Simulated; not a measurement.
# Si2Se2Hf2, r2SCAN: a self-consistent calculation at fixed positions

Program: an electronic-structure code (development build), plane waves with its own PAW datasets. The cell is a known structure type with other elements put in, then strained and with its atoms displaced. It was generated, and needn't be a real material.

## Input

Lengths are in Å, energies in eV and positions fractional. Keys for the starting density, mixing and convergence are left out.

```yaml
crystal:
  lattice:
    - [3.625396, 0.010212, 0.011865]
    - [0.010212, 3.705713, -0.005652]
    - [0.026966, -0.012845, 8.302586]
  atoms:
    - { symbol: Si, position: [0.005192, 0.001136, 1.2e-05] }
    - { symbol: Si, position: [0.500465, 0.505378, 0.005451] }
    - { symbol: Se, position: [0.00169, 0.50339, 0.614874] }
    - { symbol: Se, position: [0.508473, 0.994447, 0.385332] }
    - { symbol: Hf, position: [0.996747, 0.490251, 0.268935] }
    - { symbol: Hf, position: [0.498738, 0.995348, 0.731859] }
kpoints:
  mp_grid: { grid: [5, 5, 2], shift: [0.0, 0.5, 0.0] }
magnetization:
  spin_polarized: false
scf:
  occupations: { method: fermi_dirac }
  lower_state_search: "off"
hamiltonian:
  pseudopotentials: { kind: paw }
  xc: r2scan
basis:
  ecutwfc: 500
```

## Result

- Free energy: -43706.8042 eV per cell, -7284.4674 eV per atom (its zero depends on the PAW datasets)
- Energy extrapolated to zero smearing: -43706.7913 eV per cell
- Valence electrons: 92
- k-points at the start of the run: 26
- Spin: not polarised

Electrons near each atom are the smooth valence density's integral over a sphere (radii in Å: Si 1.40, Se 1.40, Hf 1.40). The spheres may overlap, only waves up to 11 Å⁻¹ are summed, and the values aren't ionic charges.

| Atom | Electrons |
|---|---|
| Si 1 | 3.46 |
| Si 2 | 3.46 |
| Se 3 | 15.30 |
| Se 4 | 15.30 |
| Hf 5 | 23.93 |
| Hf 6 | 23.90 |

Long-wave Fourier components of the smooth valence density, as its integral over the cell times exp(-iG·r), in electrons:

| h k l | d, Å | Re | Im |
|---|---|---|---|
| 0 0 1 | 8.302 | -21.5 | -0.09 |
| 0 0 2 | 4.151 | -32.6 | 0.05 |
| 0 1 0 | 3.706 | 0.02 | 0.11 |
| 1 0 0 | 3.625 | 0.02 | 0.71 |
| 0 1 -1 | 3.388 | 1.66 | -22.0 |
| 0 1 1 | 3.380 | -1.50 | 21.2 |
| 1 0 1 | 3.330 | 0.93 | -21.8 |
| 1 0 -1 | 3.314 | -1.11 | 20.8 |
| 0 1 -2 | 2.769 | -0.23 | -12.5 |
| 0 0 3 | 2.768 | 24.2 | -0.18 |
| 0 1 2 | 2.760 | 0.18 | 13.7 |
| 1 0 2 | 2.740 | -0.75 | -13.0 |
| 1 0 -2 | 2.722 | 0.77 | 12.6 |
| 1 1 0 | 2.599 | -49.6 | -1.42 |

This state isn't known to be the ground state.
